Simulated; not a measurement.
# Ca2B4, PBE: a self-consistent calculation at fixed positions

Program: an electronic-structure code (development build), plane waves with its own PAW datasets. The cell is a known structure type with other elements put in, at an estimated volume. It was generated, and needn't be a real material.

## Input

Lengths are in Å, energies in eV and positions fractional. Keys for the starting density, mixing and convergence are left out.

```yaml
crystal:
  lattice:
    - [0.0, 3.510072, 0.0]
    - [3.510072, 0.0, 0.0]
    - [1.755036, 1.755036, -6.075976]
  atoms:
    - { symbol: Ca, position: [0.0, 0.0, 0.0] }
    - { symbol: Ca, position: [0.75, 0.25, 0.5] }
    - { symbol: B, position: [0.417, 0.417, 0.166] }
    - { symbol: B, position: [0.167, 0.667, 0.666] }
    - { symbol: B, position: [0.333, 0.833, 0.334] }
    - { symbol: B, position: [0.583, 0.583, 0.834] }
kpoints:
  mp_grid: { grid: [5, 5, 3], shift: [0.5, 0.5, 0.5] }
magnetization:
  spin_polarized: false
scf:
  occupations: { method: fermi_dirac }
  lower_state_search: "off"
hamiltonian:
  pseudopotentials: { kind: paw }
  xc: pbe
basis:
  ecutwfc: 420
```

## Result

- Free energy: -4256.3947 eV per cell, -709.3991 eV per atom (its zero depends on the PAW datasets)
- Energy extrapolated to zero smearing: -4256.3514 eV per cell
- Valence electrons: 32
- k-points at the start of the run: 24
- Spin: not polarised

Electrons near each atom are the smooth valence density's integral over a sphere (radii in Å: Ca 1.40, B 1.15). The spheres may overlap, only waves up to 11 Å⁻¹ are summed, and the values aren't ionic charges.

| Atom | Electrons |
|---|---|
| Ca 1 | 8.77 |
| Ca 2 | 8.77 |
| B 3 | 2.68 |
| B 4 | 2.68 |
| B 5 | 2.68 |
| B 6 | 2.68 |

Long-wave Fourier components of the smooth valence density, as its integral over the cell times exp(-iG·r), in electrons:

| h k l | d, Å | Re | Im |
|---|---|---|---|
| 0 1 0 | 3.372 | 3.41 | -3.41 |
| 0 1 1 | 3.372 | 3.41 | 3.41 |
| 1 0 0 | 3.372 | 3.41 | 3.41 |
| 1 0 1 | 3.372 | 3.41 | -3.41 |
| 0 0 2 | 3.038 | 8.58 | 0.00 |
| 0 1 2 | 2.653 | 5.07 | -5.07 |
| 0 1 -1 | 2.653 | 5.07 | 5.07 |
| 1 0 2 | 2.653 | 5.07 | 5.07 |
| 1 0 -1 | 2.653 | 5.07 | -5.07 |
| 1 1 0 | 2.298 | 10.2 | 0.00 |
| 1 1 2 | 2.298 | 10.2 | 0.00 |
| 1 -1 1 | 2.298 | 10.2 | 0.00 |
| 1 -1 -1 | 2.298 | 10.2 | 0.00 |
| 0 1 3 | 1.998 | 4.28 | 4.28 |

This state isn't known to be the ground state.
